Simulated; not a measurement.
# NdS2Rb, r2SCAN with spin-orbit coupling: a self-consistent calculation at fixed positions

Program: an electronic-structure code (development build), plane waves with its own PAW datasets. The cell is a known structure type with other elements put in, at an estimated volume. It was generated, and needn't be a real material.

## Input

Lengths are in Å, energies in eV and positions fractional. Keys for the starting density, mixing and convergence are left out.

```yaml
crystal:
  lattice:
    - [2.039733, 3.532913, 0.0]
    - [-2.039733, 3.532913, 0.0]
    - [0.0, -2.355275, 7.74018]
  atoms:
    - { symbol: Nd, position: [0.5, 0.5, 0.5], spin: 3, spin_axis: [0.5, 0.86602, 0.0] }
    - { symbol: S, position: [0.2308, 0.2308, 0.6924] }
    - { symbol: S, position: [0.7692, 0.7692, 0.3076] }
    - { symbol: Rb, position: [0.0, 0.0, 0.0] }
kpoints:
  mp_grid: { grid: [5, 5, 3], shift: [0.0, 0.0, 0.5] }
magnetization:
  noncollinear: true
  spin_orbit: true
scf:
  occupations: { method: fermi_dirac }
hamiltonian:
  pseudopotentials: { kind: paw_fr }
  xc: r2scan
basis:
  ecutwfc: 500
```

## Result

- Free energy: -12422.8099 eV per cell, -3105.7025 eV per atom (its zero depends on the PAW datasets)
- Energy extrapolated to zero smearing: -12422.8099 eV per cell
- Valence electrons: 35
- k-points at the start of the run: 38
- Spin: spinor wavefunctions
- Total spin moment of the cell: about (1.5, 2.6, 0.0) μB

Electrons near each atom are the smooth valence density's integral over a sphere (radii in Å: Nd 1.40, S 1.32, Rb 1.40). The spheres may overlap, only waves up to 11 Å⁻¹ are summed, and the values aren't ionic charges. The spin moments are the program's own, under a smooth weight round each atom that overlaps its neighbours', so an atom can show some of a neighbour's spin and they needn't add up to the total.

| Atom | Electrons | Spin moment (x, y, z), μB |
|---|---|---|
| Nd 1 | 11.50 | 1.43, 2.47, 0.00 |
| S 2 | 5.43 | -0.01, -0.03, 0.00 |
| S 3 | 5.43 | -0.01, -0.03, 0.00 |
| Rb 4 | 7.48 | 0.00, 0.00, 0.00 |

Long-wave Fourier components of the smooth valence density, as its integral over the cell times exp(-iG·r), in electrons:

| h k l | d, Å | Re | Im |
|---|---|---|---|
| 0 0 1 | 7.740 | -8.26 | 0.00 |
| 0 0 2 | 3.870 | 8.11 | 0.00 |
| 1 0 0 | 3.493 | -1.89 | 0.00 |
| 0 1 0 | 3.493 | -1.89 | 0.00 |
| 1 1 -1 | 3.493 | -1.89 | 0.00 |
| 1 0 -1 | 3.380 | 5.95 | 0.00 |
| 0 1 -1 | 3.380 | 5.95 | 0.00 |
| 1 1 0 | 3.380 | 5.95 | 0.00 |
| 1 0 1 | 3.018 | 15.7 | 0.00 |
| 0 1 1 | 3.018 | 15.7 | 0.00 |
| 1 1 -2 | 3.018 | 15.7 | 0.00 |
| 0 1 -2 | 2.812 | 0.51 | 0.00 |
| 1 0 -2 | 2.812 | 0.51 | 0.00 |
| 1 1 1 | 2.812 | 0.51 | 0.00 |

This state isn't known to be the ground state. An open f shell has many self-consistent states, and a run often ends in a higher one.
